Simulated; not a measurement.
# BaTiS3, r2SCAN0: a self-consistent calculation at fixed positions

Program: an electronic-structure code (development build), plane waves with its own PAW datasets. The cell is a known structure type with other elements put in, at an estimated volume. It was generated, and needn't be a real material.

## Input

Lengths are in Å, energies in eV and positions fractional. Keys for the starting density, mixing and convergence are left out.

```yaml
crystal:
  lattice:
    - [4.557739, 0.0, 0.0]
    - [0.012254, 4.557728, 0.0]
    - [0.012254, 0.01222, 4.557705]
  atoms:
    - { symbol: Ba, position: [0.0, 0.0, 0.0] }
    - { symbol: Ti, position: [0.4864, 0.4864, 0.4864], spin: 1.0 }
    - { symbol: S, position: [0.5093, 0.5093, 0.0181] }
    - { symbol: S, position: [0.0181, 0.5093, 0.5093] }
    - { symbol: S, position: [0.5093, 0.0181, 0.5093] }
kpoints:
  mp_grid: { grid: [2, 2, 2], shift: [0, 0, 0] }
magnetization:
  spin_polarized: true
scf:
  occupations: { method: fermi_dirac }
hamiltonian:
  pseudopotentials: { kind: paw }
  xc: r2scan0
basis:
  ecutwfc: 500
```

## Result

The hybrid ran on the mesh above. Its free energy and density were then corrected to a 4×4×4 mesh, by adding the change that an r2SCAN run showed between the two meshes.

- Free energy: -11192.9241 eV per cell, -2238.5848 eV per atom (its zero depends on the PAW datasets)
- Valence electrons: 40
- k-points at the start of the run: 4
- Spin: collinear, with every site's spin moment under 0.01 μB

Electrons near each atom are the smooth valence density's integral over a sphere (radii in Å: Ba 1.40, Ti 1.40, S 1.32). The spheres may overlap, only waves up to 11 Å⁻¹ are summed, and the values aren't ionic charges.

| Atom | Electrons |
|---|---|
| Ba 1 | 7.38 |
| Ti 2 | 11.71 |
| S 3 | 5.66 |
| S 4 | 5.66 |
| S 5 | 5.66 |

Long-wave Fourier components of the smooth valence density, as the integral over the cell of the density times exp(-iG·r), in electrons:

| h k l | d, Å | Re | Im |
|---|---|---|---|
| 0 0 1 | 4.558 | -7.57 | -0.82 |
| 0 1 0 | 4.558 | -7.57 | -0.82 |
| 1 0 0 | 4.558 | -7.57 | -0.82 |
| 0 1 1 | 3.227 | 8.36 | 2.09 |
| 1 0 1 | 3.227 | 8.36 | 2.09 |
| 1 1 0 | 3.227 | 8.36 | 2.09 |
| 0 1 -1 | 3.219 | 8.38 | 0.00 |
| 1 0 -1 | 3.219 | 8.38 | 0.00 |
| 1 -1 0 | 3.219 | 8.38 | 0.00 |
| 1 1 1 | 2.639 | 2.48 | -3.23 |
| 1 -1 1 | 2.629 | 2.39 | -1.08 |
| 1 -1 -1 | 2.629 | 2.39 | 1.08 |
| 1 1 -1 | 2.629 | 2.39 | -1.08 |
| 0 0 2 | 2.279 | 11.2 | 0.25 |

This state isn't known to be the ground state. A hybrid can settle in a wrong state on a partly filled d or f shell, so these values are doubtful.
